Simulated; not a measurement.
# Ge2Zn2Na4, a composed functional: a self-consistent calculation at fixed positions

Program: an electronic-structure code (development build), plane waves with its own PAW datasets. The cell matches entry 2212047 of the Crystallography Open Database, at 0.999 times its volume per atom.

## Input

Lengths are in Å, energies in eV and positions fractional. Keys for the starting density, mixing and convergence are left out.

```yaml
crystal:
  lattice:
    - [4.594489, 3.7086, 0.0]
    - [4.594489, -3.7086, 0.0]
    - [0.0, 0.0, -5.498272]
  atoms:
    - { symbol: Ge, position: [0.76858, 0.23142, 0.75] }
    - { symbol: Ge, position: [0.23142, 0.76858, 0.25] }
    - { symbol: Zn, position: [0.5, 0.5, 0.0] }
    - { symbol: Zn, position: [0.5, 0.5, 0.5] }
    - { symbol: Na, position: [0.31534, 0.03424, 0.75] }
    - { symbol: Na, position: [0.68466, 0.96576, 0.25] }
    - { symbol: Na, position: [0.03424, 0.31534, 0.25] }
    - { symbol: Na, position: [0.96576, 0.68466, 0.75] }
kpoints:
  mp_grid: { grid: [3, 3, 4], shift: [0.5, 0.5, 0.0] }
magnetization:
  spin_polarized: false
scf:
  occupations: { method: fermi_dirac }
  lower_state_search: "off"
hamiltonian:
  pseudopotentials: { kind: paw }
  xc: { exchange: r2scan, correlation: pbe }
basis:
  ecutwfc: 500
```

## Result

- Free energy: -21210.8524 eV per cell, -2651.3565 eV per atom (its zero depends on the PAW datasets)
- Energy extrapolated to zero smearing: -21210.8433 eV per cell
- Valence electrons: 88
- k-points at the start of the run: 12
- Spin: not polarised

Electrons near each atom are the smooth valence density's integral over a sphere (radii in Å: Ge 1.40, Zn 1.40, Na 1.40). The spheres may overlap, only waves up to 11 Å⁻¹ are summed, and the values aren't ionic charges.

| Atom | Electrons |
|---|---|
| Ge 1 | 12.96 |
| Ge 2 | 12.96 |
| Zn 3 | 11.27 |
| Zn 4 | 11.27 |
| Na 5 | 8.22 |
| Na 6 | 8.22 |
| Na 7 | 8.22 |
| Na 8 | 8.22 |

Long-wave Fourier components of the smooth valence density, as its integral over the cell times exp(-iG·r), in electrons:

| h k l | d, Å | Re | Im |
|---|---|---|---|
| 0 1 0 | 5.772 | -9.20 | 0.00 |
| 1 0 0 | 5.772 | -9.20 | 0.00 |
| 1 1 0 | 4.595 | 26.1 | 0.00 |
| 0 1 1 | 3.981 | 12.1 | 0.00 |
| 0 1 -1 | 3.981 | -12.1 | 0.00 |
| 1 0 1 | 3.981 | -12.1 | 0.00 |
| 1 0 -1 | 3.981 | 12.1 | 0.00 |
| 1 -1 0 | 3.709 | -8.28 | 0.00 |
| 1 -1 1 | 3.075 | 21.9 | 0.00 |
| 1 -1 -1 | 3.075 | -21.9 | 0.00 |
| 0 2 0 | 2.886 | 1.17 | 0.00 |
| 2 0 0 | 2.886 | 1.17 | 0.00 |
| 1 2 0 | 2.831 | -30.4 | 0.00 |
| 2 1 0 | 2.831 | -30.4 | 0.00 |

This state isn't known to be the ground state.
